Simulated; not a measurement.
# BaF4, a composed functional: a self-consistent calculation at fixed positions

Program: an electronic-structure code (development build), plane waves with its own PAW datasets. The system is an isolated atom, molecule or cluster in a periodic box.

## Input

Lengths are in Å, energies in eV and positions fractional. Keys for the starting density, mixing and convergence are left out.

```yaml
crystal:
  lattice:
    - [14.221903, 0.0, 0.0]
    - [0.0, 14.221903, 0.0]
    - [0.0, 0.0, 14.221903]
  atoms:
    - { symbol: Ba, position: [0.5, 0.5, 0.5] }
    - { symbol: F, position: [0.608995894, 0.608995894, 0.608995894] }
    - { symbol: F, position: [0.608995894, 0.391004106, 0.391004106] }
    - { symbol: F, position: [0.391004106, 0.608995894, 0.391004106] }
    - { symbol: F, position: [0.391004106, 0.391004106, 0.608995894] }
kpoints:
  mp_grid: { grid: [1, 1, 1], shift: [0.0, 0.0, 0.0] }
magnetization:
  spin_polarized: false
scf:
  occupations: { method: fermi_dirac, width: 0.0828 }
  lower_state_search: "off"
hamiltonian:
  pseudopotentials: { kind: paw }
  xc: { exchange: pbe, correlation: none }
basis:
  ecutwfc: 420
```

## Result

- Free energy: -9064.6614 eV per cell, -1812.9323 eV per atom (its zero depends on the PAW datasets)
- Energy extrapolated to zero smearing: -9064.4038 eV per cell
- Valence electrons: 38
- k-points at the start of the run: 1
- Spin: not polarised

Electrons near each atom are the smooth valence density's integral over a sphere (radii in Å: Ba 1.40, F 0.96). The spheres may overlap, only waves up to 11 Å⁻¹ are summed, and the values aren't ionic charges.

| Atom | Electrons |
|---|---|
| Ba 1 | 7.24 |
| F 2 | 6.43 |
| F 3 | 6.43 |
| F 4 | 6.43 |
| F 5 | 6.43 |

Long-wave Fourier components of the smooth valence density, as its integral over the cell times exp(-iG·r), in electrons:

| h k l | d, Å | Re | Im |
|---|---|---|---|
| 0 0 1 | 14.222 | -30.7 | 0.00 |
| 0 1 0 | 14.222 | -30.7 | 0.00 |
| 1 0 0 | 14.222 | -30.7 | 0.00 |
| 0 1 1 | 10.056 | 25.0 | 0.00 |
| 0 1 -1 | 10.056 | 25.0 | 0.00 |
| 1 0 1 | 10.056 | 25.0 | 0.00 |
| 1 0 -1 | 10.056 | 25.0 | 0.00 |
| 1 1 0 | 10.056 | 25.0 | 0.00 |
| 1 -1 0 | 10.056 | 25.0 | 0.00 |
| 1 1 1 | 8.211 | -20.7 | -7.11 |
| 1 1 -1 | 8.211 | -20.7 | 7.11 |
| 1 -1 1 | 8.211 | -20.7 | 7.11 |
| 1 -1 -1 | 8.211 | -20.7 | -7.11 |
| 0 0 2 | 7.111 | 12.9 | 0.00 |

This state isn't known to be the ground state.
